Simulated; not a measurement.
# FeZn17O18, PBE: a self-consistent calculation at fixed positions

Program: an electronic-structure code (development build), plane waves with its own PAW datasets. The cell is a crystal's, with a point defect. It was generated, and needn't be a real material.

## Input

Lengths are in Å, energies in eV and positions fractional. Keys for the starting density, mixing and convergence are left out.

```yaml
crystal:
  lattice:
    - [9.66431412, 0.0, 0.0]
    - [-4.83215706, 8.36954154, 0.0]
    - [0.0, 0.0, 5.20262243]
  atoms:
    - { symbol: Fe, position: [0.111111111, 0.888888889, 0.0], spin: 4.0 }
    - { symbol: Zn, position: [0.111111111, 0.222222222, 0.0] }
    - { symbol: Zn, position: [0.111111111, 0.555555556, 0.0] }
    - { symbol: Zn, position: [0.444444444, 0.888888889, 0.0] }
    - { symbol: Zn, position: [0.444444444, 0.222222222, 0.0] }
    - { symbol: Zn, position: [0.444444444, 0.555555556, 0.0] }
    - { symbol: Zn, position: [0.777777778, 0.888888889, 0.0] }
    - { symbol: Zn, position: [0.777777778, 0.222222222, 0.0] }
    - { symbol: Zn, position: [0.777777778, 0.555555556, 0.0] }
    - { symbol: Zn, position: [0.222222222, 0.777777778, 0.5] }
    - { symbol: Zn, position: [0.222222222, 0.111111111, 0.5] }
    - { symbol: Zn, position: [0.222222222, 0.444444444, 0.5] }
    - { symbol: Zn, position: [0.555555556, 0.777777778, 0.5] }
    - { symbol: Zn, position: [0.555555556, 0.111111111, 0.5] }
    - { symbol: Zn, position: [0.555555556, 0.444444444, 0.5] }
    - { symbol: Zn, position: [0.888888889, 0.777777778, 0.5] }
    - { symbol: Zn, position: [0.888888889, 0.111111111, 0.5] }
    - { symbol: Zn, position: [0.888888889, 0.444444444, 0.5] }
    - { symbol: O, position: [0.111111111, 0.888888889, 0.379] }
    - { symbol: O, position: [0.111111111, 0.222222222, 0.379] }
    - { symbol: O, position: [0.111111111, 0.555555556, 0.379] }
    - { symbol: O, position: [0.444444444, 0.888888889, 0.379] }
    - { symbol: O, position: [0.444444444, 0.222222222, 0.379] }
    - { symbol: O, position: [0.444444444, 0.555555556, 0.379] }
    - { symbol: O, position: [0.777777778, 0.888888889, 0.379] }
    - { symbol: O, position: [0.777777778, 0.222222222, 0.379] }
    - { symbol: O, position: [0.777777778, 0.555555556, 0.379] }
    - { symbol: O, position: [0.222222222, 0.777777778, 0.879] }
    - { symbol: O, position: [0.222222222, 0.111111111, 0.879] }
    - { symbol: O, position: [0.222222222, 0.444444444, 0.879] }
    - { symbol: O, position: [0.555555556, 0.777777778, 0.879] }
    - { symbol: O, position: [0.555555556, 0.111111111, 0.879] }
    - { symbol: O, position: [0.555555556, 0.444444444, 0.879] }
    - { symbol: O, position: [0.888888889, 0.777777778, 0.879] }
    - { symbol: O, position: [0.888888889, 0.111111111, 0.879] }
    - { symbol: O, position: [0.888888889, 0.444444444, 0.879] }
kpoints:
  mp_grid: { grid: [2, 2, 4], shift: [0.0, 0.0, 0.5] }
magnetization:
  spin_polarized: true
scf:
  occupations: { method: fermi_dirac, width: 0.0267 }
hamiltonian:
  pseudopotentials: { kind: paw }
  xc: pbe
basis:
  ecutwfc: 420
```

## Result

- Free energy: -71122.8927 eV per cell, -1975.6359 eV per atom (its zero depends on the PAW datasets)
- Energy extrapolated to zero smearing: -71122.8771 eV per cell
- Valence electrons: 328
- k-points at the start of the run: 4
- Spin: collinear

Electrons near each atom are the smooth valence density's integral over a sphere (radii in Å: Fe 1.40, Zn 1.40, O 0.95). The spheres may overlap, only waves up to 11 Å⁻¹ are summed, and the values aren't ionic charges. The spin moments are the program's own, from other spheres that don't overlap.

| Atom | Electrons | Spin moment, μB |
|---|---|---|
| Fe 1 | 15.89 | 3.26 |
| Zn 2 | 11.93 | 0.01 |
| Zn 3 | 11.93 | 0.01 |
| Zn 4 | 11.93 | 0.01 |
| Zn 5 | 11.93 | 0.01 |
| Zn 6 | 11.93 | 0.00 |
| Zn 7 | 11.93 | 0.01 |
| Zn 8 | 11.93 | 0.00 |
| Zn 9 | 11.93 | 0.01 |
| Zn 10 | 11.93 | 0.01 |
| Zn 11 | 11.93 | 0.01 |
| Zn 12 | 11.94 | 0.00 |
| Zn 13 | 11.94 | 0.00 |
| Zn 14 | 11.94 | 0.00 |
| Zn 15 | 11.94 | 0.00 |
| Zn 16 | 11.93 | 0.01 |
| Zn 17 | 11.94 | 0.00 |
| Zn 18 | 11.94 | 0.00 |
| O 19 | 5.74 | 0.09 |
| O 20 | 5.73 | 0.00 |
| O 21 | 5.73 | 0.00 |
| O 22 | 5.73 | 0.00 |
| O 23 | 5.73 | 0.00 |
| O 24 | 5.73 | 0.00 |
| O 25 | 5.73 | 0.00 |
| O 26 | 5.73 | 0.00 |
| O 27 | 5.73 | 0.00 |
| O 28 | 5.74 | 0.09 |
| O 29 | 5.74 | 0.09 |
| O 30 | 5.73 | 0.01 |
| O 31 | 5.73 | 0.01 |
| O 32 | 5.73 | 0.00 |
| O 33 | 5.73 | 0.01 |
| O 34 | 5.74 | 0.09 |
| O 35 | 5.73 | 0.00 |
| O 36 | 5.73 | 0.00 |

Long-wave Fourier components of the smooth valence density, as its integral over the cell times exp(-iG·r), in electrons:

| h k l | d, Å | Re | Im |
|---|---|---|---|
| 0 1 0 | 8.370 | 2.90 | 2.43 |
| 1 0 0 | 8.370 | 2.90 | -2.43 |
| 1 -1 0 | 8.370 | 0.65 | -3.72 |
| 0 0 1 | 5.203 | 3.54 | -0.02 |
| 2 -1 0 | 4.832 | -1.75 | -3.03 |
| 1 1 0 | 4.832 | 3.50 | 0.00 |
| 1 -2 0 | 4.832 | -1.75 | -3.03 |
| 0 1 1 | 4.418 | 2.63 | 2.19 |
| 0 1 -1 | 4.418 | 2.61 | 2.20 |
| 1 0 1 | 4.418 | 2.61 | -2.20 |
| 1 0 -1 | 4.418 | 2.63 | -2.19 |
| 1 -1 1 | 4.418 | 0.59 | -3.37 |
| 1 -1 -1 | 4.418 | 0.60 | -3.36 |
| 0 2 0 | 4.185 | 0.61 | 3.30 |

This state isn't known to be the ground state.
